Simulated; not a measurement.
# Ti2As2S2, a composed functional: a self-consistent calculation at fixed positions

Program: an electronic-structure code (development build), plane waves with its own PAW datasets. The cell is a known structure type with other elements put in, at an estimated volume. It was generated, and needn't be a real material.

## Input

Lengths are in Å, energies in eV and positions fractional. Keys for the starting density, mixing and convergence are left out.

```yaml
crystal:
  lattice:
    - [4.84298602, 0.0, 0.0]
    - [0.0, 5.82072645, 0.0]
    - [-0.01237463, 0.0, 3.54415955]
  atoms:
    - { symbol: Ti, position: [0.24824, 0.0, 0.2448], spin: 1.0 }
    - { symbol: Ti, position: [0.75176, 0.5, 0.7552], spin: -1.0 }
    - { symbol: As, position: [0.04766, 0.37149, 0.25547] }
    - { symbol: As, position: [0.95234, 0.87149, 0.74453] }
    - { symbol: S, position: [0.44104, 0.62236, 0.24239] }
    - { symbol: S, position: [0.55896, 0.12236, 0.75761] }
kpoints:
  mp_grid: { grid: [2, 2, 3], shift: [0, 0, 0] }
magnetization:
  spin_polarized: true
scf:
  occupations: { method: fermi_dirac }
hamiltonian:
  pseudopotentials: { kind: paw }
  xc:
    exchange: hjs_pbesol
    correlation: pbesol
    exx: { coeff: 0.17, omega: 0.196 }
basis:
  ecutwfc: 420
```

## Result

The hybrid ran on the mesh above. Its free energy and density were then corrected to a 4×3×5 mesh, by adding the change that a PBEsol run showed between the two meshes.

- Free energy: -16382.1709 eV per cell, -2730.3618 eV per atom (its zero depends on the PAW datasets)
- Valence electrons: 66
- k-points at the start of the run: 8
- Spin: collinear
- Total spin moment of the cell: about 0.0 μB

Electrons near each atom are the smooth valence density's integral over a sphere (radii in Å: Ti 1.40, As 1.40, S 1.32). The spheres may overlap, only waves up to 11 Å⁻¹ are summed, and the values aren't ionic charges. The spin moments are the program's own, from other spheres that don't overlap.

| Atom | Electrons | Spin moment, μB |
|---|---|---|
| Ti 1 | 11.34 | -0.21 |
| Ti 2 | 11.34 | 0.21 |
| As 3 | 14.45 | -0.01 |
| As 4 | 14.45 | 0.01 |
| S 5 | 5.53 | 0.00 |
| S 6 | 5.53 | 0.00 |

Long-wave Fourier components of the smooth valence density, as its integral over the cell times exp(-iG·r), in electrons:

| h k l | d, Å | Re | Im |
|---|---|---|---|
| 1 0 0 | 4.843 | 16.3 | 0.00 |
| 1 1 0 | 3.723 | -3.16 | -10.5 |
| 1 -1 0 | 3.723 | 3.16 | -10.5 |
| 0 0 1 | 3.544 | 0.10 | 0.00 |
| 0 1 1 | 3.027 | -10.9 | 3.12 |
| 0 1 -1 | 3.027 | 10.9 | -3.12 |
| 0 2 0 | 2.910 | 13.3 | 14.8 |
| 1 0 -1 | 2.865 | 20.5 | 0.00 |
| 1 0 1 | 2.855 | -22.2 | 0.00 |
| 1 1 -1 | 2.570 | 15.1 | -9.63 |
| 1 -1 -1 | 2.570 | -15.1 | -9.63 |
| 1 1 1 | 2.563 | -14.7 | 8.63 |
| 1 -1 1 | 2.563 | 14.7 | 8.63 |
| 1 2 0 | 2.495 | -0.67 | 20.2 |

This state isn't known to be the ground state.
